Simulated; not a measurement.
# Cd2Ba4, r2SCAN: a self-consistent calculation at fixed positions

Program: an electronic-structure code (development build), plane waves with its own PAW datasets. The cell is disordered. It was generated, and needn't be a real material.

## Input

Lengths are in Å, energies in eV and positions fractional. Keys for the starting density, mixing and convergence are left out.

```yaml
crystal:
  lattice:
    - [6.461087, 0.825321, -0.377921]
    - [-0.541701, 6.060291, 0.38429]
    - [0.549858, 1.151747, 7.203113]
  atoms:
    - { symbol: Cd, position: [0.837763, 0.010115, 0.83605] }
    - { symbol: Cd, position: [0.025974, 0.667413, 0.272197] }
    - { symbol: Ba, position: [0.340054, 0.965499, 0.937823] }
    - { symbol: Ba, position: [0.050792, 0.523891, 0.746778] }
    - { symbol: Ba, position: [0.623616, 0.400199, 0.136605] }
    - { symbol: Ba, position: [0.511609, 0.823164, 0.458989] }
kpoints:
  mp_grid: { grid: [3, 3, 3], shift: [0.5, 0.5, 0.0] }
magnetization:
  spin_polarized: false
scf:
  occupations: { method: fermi_dirac }
  lower_state_search: "off"
hamiltonian:
  pseudopotentials: { kind: paw }
  xc: r2scan
basis:
  ecutwfc: 500
```

## Result

- Free energy: -40393.4377 eV per cell, -6732.2396 eV per atom (its zero depends on the PAW datasets)
- Energy extrapolated to zero smearing: -40393.3204 eV per cell
- Valence electrons: 80
- k-points at the start of the run: 14
- Spin: not polarised

Electrons near each atom are the smooth valence density's integral over a sphere (radii in Å: Cd 1.40, Ba 1.40). The spheres may overlap, only waves up to 11 Å⁻¹ are summed, and the values aren't ionic charges.

| Atom | Electrons |
|---|---|
| Cd 1 | 18.74 |
| Cd 2 | 18.70 |
| Ba 3 | 7.41 |
| Ba 4 | 7.38 |
| Ba 5 | 7.36 |
| Ba 6 | 7.36 |

Long-wave Fourier components of the smooth valence density, as its integral over the cell times exp(-iG·r), in electrons:

| h k l | d, Å | Re | Im |
|---|---|---|---|
| 0 0 1 | 7.146 | 11.7 | 0.54 |
| 1 0 0 | 6.518 | 17.8 | 9.69 |
| 0 1 0 | 5.956 | 6.25 | 19.3 |
| 0 1 1 | 5.139 | 22.8 | 13.1 |
| 1 0 1 | 4.891 | -5.86 | 5.92 |
| 1 0 -1 | 4.743 | 9.95 | 5.09 |
| 1 1 0 | 4.457 | -0.46 | 20.3 |
| 1 -1 0 | 4.339 | -13.1 | -1.50 |
| 0 1 -1 | 4.164 | -3.16 | -29.1 |
| 1 1 1 | 4.128 | 11.3 | 8.82 |
| 1 -1 -1 | 3.950 | 30.2 | -11.8 |
| 0 0 2 | 3.573 | -19.5 | 18.0 |
| 1 1 -1 | 3.510 | 7.16 | -1.69 |
| 1 -1 1 | 3.507 | -20.1 | 8.54 |

This state isn't known to be the ground state.
